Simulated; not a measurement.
# SrBi2O6, PBE: a self-consistent calculation at fixed positions

Program: an electronic-structure code (development build), plane waves with its own PAW datasets. The cell is strained, with displaced atoms. It was generated, and needn't be a real material.

## Input

Lengths are in Å, energies in eV and positions fractional. Keys for the starting density, mixing and convergence are left out.

```yaml
crystal:
  lattice:
    - [2.830903, 4.880113, -0.016203]
    - [-2.802963, 4.863982, -0.028539]
    - [0.01189, -0.024897, 5.408847]
  atoms:
    - { symbol: Sr, position: [0.015262, 0.997641, 0.000158] }
    - { symbol: Bi, position: [0.335747, 0.329889, 0.49506] }
    - { symbol: Bi, position: [0.667585, 0.657147, 0.493022] }
    - { symbol: O, position: [0.631566, 0.370535, 0.267847] }
    - { symbol: O, position: [0.007072, 0.623795, 0.283495] }
    - { symbol: O, position: [0.372109, 0.000919, 0.252082] }
    - { symbol: O, position: [0.984616, 0.383724, 0.731036] }
    - { symbol: O, position: [0.372108, 0.613636, 0.728865] }
    - { symbol: O, position: [0.623948, 0.005633, 0.719831] }
kpoints:
  mp_grid: { grid: [4, 4, 4], shift: [0.0, 0.5, 0.0] }
magnetization:
  spin_polarized: false
scf:
  occupations: { method: fermi_dirac }
  lower_state_search: "off"
hamiltonian:
  pseudopotentials: { kind: paw }
  xc: pbe
basis:
  ecutwfc: 420
```

## Result

- Free energy: -31739.0671 eV per cell, -3526.5630 eV per atom (its zero depends on the PAW datasets)
- Energy extrapolated to zero smearing: -31739.0668 eV per cell
- Valence electrons: 76
- k-points at the start of the run: 32
- Spin: not polarised

Electrons near each atom are the smooth valence density's integral over a sphere (radii in Å: Sr 1.40, Bi 1.40, O 0.95). The spheres may overlap, only waves up to 11 Å⁻¹ are summed, and the values aren't ionic charges.

| Atom | Electrons |
|---|---|
| Sr 1 | 8.01 |
| Bi 2 | 13.01 |
| Bi 3 | 12.96 |
| O 4 | 5.62 |
| O 5 | 5.63 |
| O 6 | 5.58 |
| O 7 | 5.60 |
| O 8 | 5.61 |
| O 9 | 5.59 |

Long-wave Fourier components of the smooth valence density, as its integral over the cell times exp(-iG·r), in electrons:

| h k l | d, Å | Re | Im |
|---|---|---|---|
| 0 0 1 | 5.409 | -20.2 | -0.89 |
| 1 0 0 | 4.889 | -8.50 | -0.28 |
| 1 1 0 | 4.872 | -7.74 | -0.43 |
| 0 1 0 | 4.865 | -9.39 | -0.80 |
| 1 1 -1 | 3.637 | 15.5 | -1.60 |
| 0 1 -1 | 3.632 | 16.0 | 0.44 |
| 1 0 -1 | 3.628 | 15.2 | -1.50 |
| 1 0 1 | 3.626 | 14.3 | -0.88 |
| 1 1 1 | 3.603 | 14.4 | -0.83 |
| 0 1 1 | 3.602 | 16.2 | -0.17 |
| 2 1 0 | 2.821 | 7.63 | -0.74 |
| 1 -1 0 | 2.817 | 5.92 | -1.77 |
| 1 2 0 | 2.807 | 6.32 | 0.33 |
| 0 0 2 | 2.704 | -5.81 | 0.15 |

This state isn't known to be the ground state.
